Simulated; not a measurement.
# Ba4Au4, PBE with spin-orbit coupling: a self-consistent calculation at fixed positions

Program: an electronic-structure code (development build), plane waves with its own PAW datasets. The cell is strained, with displaced atoms. It was generated, and needn't be a real material.

## Input

Lengths are in Å, energies in eV and positions fractional. Keys for the starting density, mixing and convergence are left out.

```yaml
crystal:
  lattice:
    - [8.331524, 0.076417, 0.037681]
    - [0.045229, 4.793061, 0.040433]
    - [0.028914, 0.05242, 6.310534]
  atoms:
    - { symbol: Ba, position: [0.187564, 0.213955, 0.63186] }
    - { symbol: Ba, position: [0.299879, 0.734674, 0.143557] }
    - { symbol: Ba, position: [0.677187, 0.268702, 0.87844] }
    - { symbol: Ba, position: [0.805067, 0.748185, 0.353269] }
    - { symbol: Au, position: [0.049168, 0.234385, 0.156359] }
    - { symbol: Au, position: [0.447974, 0.731246, 0.655104] }
    - { symbol: Au, position: [0.536919, 0.258938, 0.365696] }
    - { symbol: Au, position: [0.97745, 0.741642, 0.888078] }
kpoints:
  mp_grid: { grid: [2, 4, 3], shift: [0.5, 0.0, 0.5] }
magnetization:
  noncollinear: true
  spin_orbit: true
scf:
  occupations: { method: methfessel_paxton, width: 0.1434 }
hamiltonian:
  pseudopotentials: { kind: paw_fr }
  xc: pbe
basis:
  ecutwfc: 420
```

## Result

- Free energy: -76569.8219 eV per cell, -9571.2277 eV per atom (its zero depends on the PAW datasets)
- Energy extrapolated to zero smearing: -76569.8267 eV per cell
- Valence electrons: 116
- k-points at the start of the run: 12
- Spin: spinor wavefunctions, with every site's spin moment under 0.01 μB

Electrons near each atom are the smooth valence density's integral over a sphere (radii in Å: Ba 1.40, Au 1.40). The spheres may overlap, only waves up to 11 Å⁻¹ are summed, and the values aren't ionic charges.

| Atom | Electrons |
|---|---|
| Ba 1 | 7.40 |
| Ba 2 | 7.42 |
| Ba 3 | 7.38 |
| Ba 4 | 7.38 |
| Au 5 | 17.85 |
| Au 6 | 17.83 |
| Au 7 | 17.83 |
| Au 8 | 17.83 |

Long-wave Fourier components of the smooth valence density, as its integral over the cell times exp(-iG·r), in electrons:

| h k l | d, Å | Re | Im |
|---|---|---|---|
| 1 0 0 | 8.330 | 0.15 | -4.87 |
| 0 0 1 | 6.310 | 2.03 | -2.95 |
| 1 0 1 | 5.051 | 34.8 | -3.46 |
| 1 0 -1 | 5.008 | 30.9 | 3.84 |
| 0 1 0 | 4.792 | -2.00 | 0.15 |
| 1 1 0 | 4.187 | 5.47 | 0.14 |
| 2 0 0 | 4.165 | 35.1 | -3.54 |
| 1 -1 0 | 4.121 | 2.39 | -2.96 |
| 0 1 1 | 3.847 | -27.9 | 2.69 |
| 0 1 -1 | 3.786 | 28.2 | 5.79 |
| 1 1 1 | 3.520 | 2.92 | 5.06 |
| 2 0 1 | 3.490 | -9.08 | -2.05 |
| 1 -1 -1 | 3.466 | -3.01 | 1.47 |
| 2 0 -1 | 3.462 | 12.9 | -2.88 |

This state isn't known to be the ground state.
